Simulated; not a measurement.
# B2Gd, r2SCAN: a self-consistent calculation at fixed positions

Program: an electronic-structure code (development build), plane waves with its own PAW datasets. The cell matches entry 1510702 of the Crystallography Open Database, at 1.020 times its volume per atom.

## Input

Lengths are in Å, energies in eV and positions fractional. Keys for the starting density, mixing and convergence are left out.

```yaml
crystal:
  lattice:
    - [3.33664843, 0.0, 0.0]
    - [-1.66832421, 2.88961806, 0.0]
    - [0.0, 0.0, 3.96170383]
  atoms:
    - { symbol: B, position: [0.3333, 0.6667, 0.5] }
    - { symbol: B, position: [0.6666, 0.3333, 0.5] }
    - { symbol: Gd, position: [0.0, 0.0, 0.0] }
kpoints:
  mp_grid: { grid: [6, 6, 5], shift: [0.0, 0.0, 0.5] }
magnetization:
  spin_polarized: false
scf:
  occupations: { method: fermi_dirac }
hamiltonian:
  pseudopotentials: { kind: paw }
  xc: r2scan
basis:
  ecutwfc: 500
```

## Result

- Free energy: -9652.6007 eV per cell, -3217.5336 eV per atom (its zero depends on the PAW datasets)
- Energy extrapolated to zero smearing: -9652.5310 eV per cell
- Valence electrons: 24
- k-points at the start of the run: 92 (the crystal's symmetry wasn't imposed)
- Spin: not polarised

Electrons near each atom are the smooth valence density's integral over a sphere (radii in Å: B 1.15, Gd 1.40). The spheres may overlap, only waves up to 11 Å⁻¹ are summed, and the values aren't ionic charges.

| Atom | Electrons |
|---|---|
| B 1 | 2.89 |
| B 2 | 2.89 |
| Gd 3 | 16.00 |

Long-wave Fourier components of the smooth valence density, as its integral over the cell times exp(-iG·r), in electrons:

| h k l | d, Å | Re | Im |
|---|---|---|---|
| 0 0 1 | 3.962 | 8.89 | 0.00 |
| 1 0 0 | 2.890 | 8.83 | 0.00 |
| 1 -1 0 | 2.890 | 8.83 | 0.00 |
| 0 1 0 | 2.890 | 8.83 | 0.00 |
| 1 0 1 | 2.335 | 8.96 | 0.00 |
| 1 0 -1 | 2.335 | 8.96 | 0.00 |
| 1 -1 1 | 2.335 | 8.96 | 0.00 |
| 1 -1 -1 | 2.335 | 8.96 | 0.00 |
| 0 1 1 | 2.335 | 8.96 | 0.00 |
| 0 1 -1 | 2.335 | 8.96 | 0.00 |
| 0 0 2 | 1.981 | 7.20 | 0.00 |
| 2 -1 0 | 1.668 | 4.90 | 0.00 |
| 1 1 0 | 1.668 | 4.90 | 0.00 |
| 1 -2 0 | 1.668 | 4.90 | 0.00 |

This state isn't known to be the ground state.
